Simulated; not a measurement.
# Cu3Nd4Zn2, a composed functional: a self-consistent calculation at fixed positions

Program: an electronic-structure code (development build), plane waves with its own PAW datasets. The cell is a crystal's, with a point defect. It was generated, and needn't be a real material.

## Input

Lengths are in Å, energies in eV and positions fractional. Keys for the starting density, mixing and convergence are left out.

```yaml
crystal:
  lattice:
    - [7.759063, 0.012171, -0.017774]
    - [0.012171, 7.804739, -0.138732]
    - [-0.00877, -0.068455, 3.947084]
  atoms:
    - { symbol: Cu, position: [0.380808, 0.873548, 0.975402] }
    - { symbol: Cu, position: [0.119409, 0.375196, 0.995032] }
    - { symbol: Cu, position: [0.875152, 0.625131, 0.984076] }
    - { symbol: Nd, position: [0.177592, 0.663959, 0.513188] }
    - { symbol: Nd, position: [0.328096, 0.177012, 0.50298] }
    - { symbol: Nd, position: [0.823077, 0.328693, 0.494301] }
    - { symbol: Nd, position: [0.666511, 0.848648, 0.505229] }
    - { symbol: Zn, position: [0.000314, 0.01405, 0.991277] }
    - { symbol: Zn, position: [0.506918, 0.499501, 0.983038] }
kpoints:
  mp_grid: { grid: [3, 3, 5], shift: [0.0, 0.0, 0.5] }
magnetization:
  spin_polarized: false
scf:
  occupations: { method: fermi_dirac }
  lower_state_search: "off"
hamiltonian:
  pseudopotentials: { kind: paw }
  xc: { exchange: rpw86, correlation: lda }
basis:
  ecutwfc: 420
```

## Result

- Free energy: -56654.2550 eV per cell, -6294.9172 eV per atom (its zero depends on the PAW datasets)
- Energy extrapolated to zero smearing: -56653.3704 eV per cell
- Valence electrons: 137
- k-points at the start of the run: 23
- Spin: not polarised

Electrons near each atom are the smooth valence density's integral over a sphere (radii in Å: Cu 1.40, Nd 1.40, Zn 1.40). The spheres may overlap, only waves up to 11 Å⁻¹ are summed, and the values aren't ionic charges.

| Atom | Electrons |
|---|---|
| Cu 1 | 18.50 |
| Cu 2 | 18.52 |
| Cu 3 | 18.47 |
| Nd 4 | 11.53 |
| Nd 5 | 11.51 |
| Nd 6 | 11.51 |
| Nd 7 | 11.53 |
| Zn 8 | 11.08 |
| Zn 9 | 11.09 |

Long-wave Fourier components of the smooth valence density, as its integral over the cell times exp(-iG·r), in electrons:

| h k l | d, Å | Re | Im |
|---|---|---|---|
| 0 1 0 | 7.801 | -12.6 | 10.7 |
| 1 0 0 | 7.759 | 11.8 | -11.7 |
| 1 1 0 | 5.510 | -23.5 | -17.8 |
| 1 -1 0 | 5.493 | -7.55 | 2.80 |
| 0 0 1 | 3.945 | 32.9 | 7.08 |
| 0 2 0 | 3.901 | 2.09 | 15.4 |
| 2 0 0 | 3.880 | 2.12 | 15.0 |
| 0 1 -1 | 3.571 | -8.14 | 11.2 |
| 1 0 -1 | 3.523 | 10.2 | -8.79 |
| 1 0 1 | 3.510 | 13.4 | -10.4 |
| 1 2 0 | 3.489 | 8.55 | -11.6 |
| 1 -2 0 | 3.481 | -8.46 | 15.6 |
| 2 1 0 | 3.478 | -10.6 | 10.8 |
| 0 1 1 | 3.472 | -14.7 | 10.7 |

This state isn't known to be the ground state.
